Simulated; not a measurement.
# P2S2U2, r2SCAN +U with spin-orbit coupling: a self-consistent calculation at fixed positions

Program: an electronic-structure code (development build), plane waves with its own PAW datasets. The cell matches entry 9008344 of the Crystallography Open Database, at 1.037 times its volume per atom.

## Input

Lengths are in Å, energies in eV and positions fractional. Keys for the starting density, mixing and convergence are left out.

```yaml
crystal:
  lattice:
    - [3.859526, 0.0, 0.0]
    - [0.0, 3.859526, 0.0]
    - [0.0, 0.0, 8.078383]
  atoms:
    - { symbol: P, position: [0.0, 0.0, 0.0] }
    - { symbol: P, position: [0.5, 0.5, 0.0] }
    - { symbol: S, position: [0.5, 0.0, 0.65] }
    - { symbol: S, position: [0.0, 0.5, 0.35] }
    - { symbol: U, position: [0.5, 0.0, 0.265], spin: 2, spin_axis: [0.0, 0.0, 1.0] }
    - { symbol: U, position: [0.0, 0.5, 0.735], spin: -2, spin_axis: [0.0, 0.0, 1.0] }
kpoints:
  mp_grid: { grid: [5, 5, 3], shift: [0.0, 0.0, 0.0] }
magnetization:
  noncollinear: true
  spin_orbit: true
scf:
  occupations: { method: fermi_dirac, width: 0.1065 }
hamiltonian:
  pseudopotentials: { kind: paw_fr }
  xc: r2scan
  hubbard:
    projectors: all-electron-ortho-atomic
    sites: [{ species: U, l: f, u_eff: 2.38 }]
basis:
  ecutwfc: 500
```

## Result

- Free energy: -31474.4754 eV per cell, -5245.7459 eV per atom (its zero depends on the PAW datasets)
- Energy extrapolated to zero smearing: -31474.4491 eV per cell
- Valence electrons: 50
- k-points at the start of the run: 75 (the crystal's symmetry wasn't imposed)
- Spin: spinor wavefunctions
- Total spin moment of the cell: about (0.0, 0.0, 0.0) μB

Electrons near each atom are the smooth valence density's integral over a sphere (radii in Å: P 1.39, S 1.32, U 1.40). The spheres may overlap, only waves up to 11 Å⁻¹ are summed, and the values aren't ionic charges. The spin moments are the program's own, under a smooth weight round each atom that overlaps its neighbours', so an atom can show some of a neighbour's spin and they needn't add up to the total.

| Atom | Electrons | Spin moment (x, y, z), μB |
|---|---|---|
| P 1 | 4.57 | 0.00, 0.00, 0.00 |
| P 2 | 4.57 | 0.00, 0.00, 0.00 |
| S 3 | 5.52 | 0.00, 0.00, 0.01 |
| S 4 | 5.52 | 0.00, 0.00, -0.01 |
| U 5 | 10.92 | 0.00, 0.00, 2.02 |
| U 6 | 10.92 | 0.00, 0.00, -2.02 |

Eigenvalues of the Hubbard occupation matrices (spin and orbital together):

- U 5 5f: 0.02 0.02 0.02 0.03 0.03 0.03 0.04 0.04 0.04 0.04 0.06 0.82 0.83 0.95
- U 6 5f: 0.02 0.02 0.02 0.03 0.03 0.03 0.04 0.04 0.04 0.04 0.06 0.82 0.83 0.95

Long-wave Fourier components of the smooth valence density, as the integral over the cell of the density times exp(-iG·r), in electrons:

| h k l | d, Å | Re | Im |
|---|---|---|---|
| 0 0 1 | 8.078 | 0.16 | 0.00 |
| 0 0 2 | 4.039 | -12.6 | 0.00 |
| 0 1 1 | 3.482 | 0.00 | -8.24 |
| 0 1 -1 | 3.482 | 0.00 | 8.24 |
| 1 0 1 | 3.482 | 0.00 | 8.23 |
| 1 0 -1 | 3.482 | 0.00 | -8.23 |
| 0 1 2 | 2.791 | 0.00 | -2.71 |
| 0 1 -2 | 2.791 | 0.00 | 2.71 |
| 1 0 2 | 2.791 | 0.00 | 2.76 |
| 1 0 -2 | 2.791 | 0.00 | -2.76 |
| 1 1 0 | 2.729 | -11.0 | 0.00 |
| 1 -1 0 | 2.729 | -11.0 | 0.00 |
| 0 0 3 | 2.693 | 9.05 | 0.00 |
| 1 1 1 | 2.586 | 5.53 | 0.00 |

This state isn't known to be the ground state. An open f shell has many self-consistent states, and a run often ends in a higher one.
